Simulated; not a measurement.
# Cs2Se6Y2Zn2S, PBEsol: a self-consistent calculation at fixed positions

Program: an electronic-structure code (development build), plane waves with its own PAW datasets. The cell is a crystal's, with a point defect. It was generated, and needn't be a real material.

## Input

Lengths are in Å, energies in eV and positions fractional. Keys for the starting density, mixing and convergence are left out.

```yaml
crystal:
  lattice:
    - [4.297043, -0.035391, 0.084899]
    - [2.216103, -8.15082, 0.030843]
    - [-0.22406, -0.016041, -11.261736]
  atoms:
    - { symbol: Cs, position: [0.736477, 0.518609, 0.747568] }
    - { symbol: Cs, position: [0.257412, 0.481688, 0.249794] }
    - { symbol: Se, position: [0.371635, 0.242541, 0.938999] }
    - { symbol: Se, position: [0.620359, 0.762795, 0.443443] }
    - { symbol: Se, position: [0.626042, 0.757056, 0.057747] }
    - { symbol: Se, position: [0.378096, 0.239712, 0.550332] }
    - { symbol: "Y", position: [0.000775, 0.997429, 0.999988] }
    - { symbol: "Y", position: [0.003457, 0.998642, 0.498458] }
    - { symbol: Se, position: [0.047652, 0.895764, 0.753687] }
    - { symbol: Se, position: [0.946021, 0.106463, 0.249687] }
    - { symbol: Zn, position: [0.452301, 0.073295, 0.749952] }
    - { symbol: Zn, position: [0.541673, 0.920091, 0.24846] }
    - { symbol: S, position: [0.690964, 0.329076, 0.020533] }
kpoints:
  mp_grid: { grid: [4, 3, 2], shift: [0.0, 0.5, 0.5] }
magnetization:
  spin_polarized: false
scf:
  occupations: { method: gaussian, width: 0.0117 }
  lower_state_search: "off"
hamiltonian:
  pseudopotentials: { kind: paw }
  xc: pbesol
basis:
  ecutwfc: 420
```

## Result

- Free energy: -58768.0496 eV per cell, -4520.6192 eV per atom (its zero depends on the PAW datasets)
- Energy extrapolated to zero smearing: -58768.0496 eV per cell
- Valence electrons: 166
- k-points at the start of the run: 12
- Spin: not polarised

Electrons near each atom are the smooth valence density's integral over a sphere (radii in Å: Cs 1.40, Se 1.40, Y 1.40, Zn 1.40, S 1.32). The spheres may overlap, only waves up to 11 Å⁻¹ are summed, and the values aren't ionic charges.

| Atom | Electrons |
|---|---|
| Cs 1 | 6.68 |
| Cs 2 | 6.68 |
| Se 3 | 15.56 |
| Se 4 | 15.02 |
| Se 5 | 15.01 |
| Se 6 | 14.99 |
| Y 7 | 8.77 |
| Y 8 | 8.69 |
| Se 9 | 15.07 |
| Se 10 | 15.06 |
| Zn 11 | 11.18 |
| Zn 12 | 11.18 |
| S 13 | 5.75 |

Long-wave Fourier components of the smooth valence density, as its integral over the cell times exp(-iG·r), in electrons:

| h k l | d, Å | Re | Im |
|---|---|---|---|
| 0 0 1 | 11.255 | 5.55 | -1.19 |
| 0 1 0 | 8.132 | 49.1 | -4.17 |
| 0 1 1 | 6.602 | 7.61 | -3.24 |
| 0 1 -1 | 6.581 | -13.0 | -4.16 |
| 0 0 2 | 5.628 | 2.55 | 0.33 |
| 0 1 2 | 4.635 | -12.6 | -2.48 |
| 0 1 -2 | 4.620 | -12.9 | -5.17 |
| 1 1 0 | 4.169 | -15.7 | -1.17 |
| 1 0 0 | 4.135 | -18.9 | 3.48 |
| 0 2 0 | 4.066 | -12.8 | 4.27 |
| 1 1 -1 | 3.958 | 19.1 | -0.07 |
| 1 0 -1 | 3.931 | -17.0 | 3.27 |
| 1 1 1 | 3.862 | -10.9 | -1.18 |
| 1 0 1 | 3.833 | 16.7 | 4.01 |

This state isn't known to be the ground state.
